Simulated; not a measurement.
# AgCd2Au, PBE: a self-consistent calculation at fixed positions

Program: an electronic-structure code (development build), plane waves with its own PAW datasets. The cell matches entry 2310024 of the Crystallography Open Database, at 0.995 times its volume per atom.

## Input

Lengths are in Å, energies in eV and positions fractional. Keys for the starting density, mixing and convergence are left out.

```yaml
crystal:
  lattice:
    - [0.0, 3.317587, 3.317587]
    - [3.317587, 0.0, 3.317587]
    - [3.317587, 3.317587, 0.0]
  atoms:
    - { symbol: Ag, position: [0.0, 0.0, 0.0] }
    - { symbol: Cd, position: [0.25, 0.25, 0.25] }
    - { symbol: Cd, position: [0.75, 0.75, 0.75] }
    - { symbol: Au, position: [0.5, 0.5, 0.5] }
kpoints:
  mp_grid: { grid: [5, 5, 5], shift: [0.0, 0.0, 0.0] }
magnetization:
  spin_polarized: false
scf:
  occupations: { method: fermi_dirac }
  lower_state_search: "off"
hamiltonian:
  pseudopotentials: { kind: paw }
  xc: pbe
basis:
  ecutwfc: 420
```

## Result

- Free energy: -37249.2930 eV per cell, -9312.3233 eV per atom (its zero depends on the PAW datasets)
- Energy extrapolated to zero smearing: -37249.2741 eV per cell
- Valence electrons: 78
- k-points at the start of the run: 10
- Spin: not polarised

Electrons near each atom are the smooth valence density's integral over a sphere (radii in Å: Ag 1.40, Cd 1.40, Au 1.40). The spheres may overlap, only waves up to 11 Å⁻¹ are summed, and the values aren't ionic charges.

| Atom | Electrons |
|---|---|
| Ag 1 | 18.09 |
| Cd 2 | 18.82 |
| Cd 3 | 18.82 |
| Au 4 | 17.87 |

Long-wave Fourier components of the smooth valence density, as the integral over the cell of the density times exp(-iG·r), in electrons:

| h k l | d, Å | Re | Im |
|---|---|---|---|
| 0 0 1 | 3.831 | 0.62 | 0.00 |
| 0 1 0 | 3.831 | 0.62 | 0.00 |
| 1 0 0 | 3.831 | 0.62 | 0.00 |
| 1 1 1 | 3.831 | 0.62 | 0.00 |
| 0 1 1 | 3.318 | -2.42 | 0.00 |
| 1 0 1 | 3.318 | -2.42 | 0.00 |
| 1 1 0 | 3.318 | -2.42 | 0.00 |
| 0 1 -1 | 2.346 | 41.0 | 0.00 |
| 1 0 -1 | 2.346 | 41.0 | 0.00 |
| 1 1 2 | 2.346 | 41.0 | 0.00 |
| 1 2 1 | 2.346 | 41.0 | 0.00 |
| 1 -1 0 | 2.346 | 41.0 | 0.00 |
| 2 1 1 | 2.346 | 41.0 | 0.00 |
| 0 1 2 | 2.001 | 1.33 | 0.00 |

This state isn't known to be the ground state.
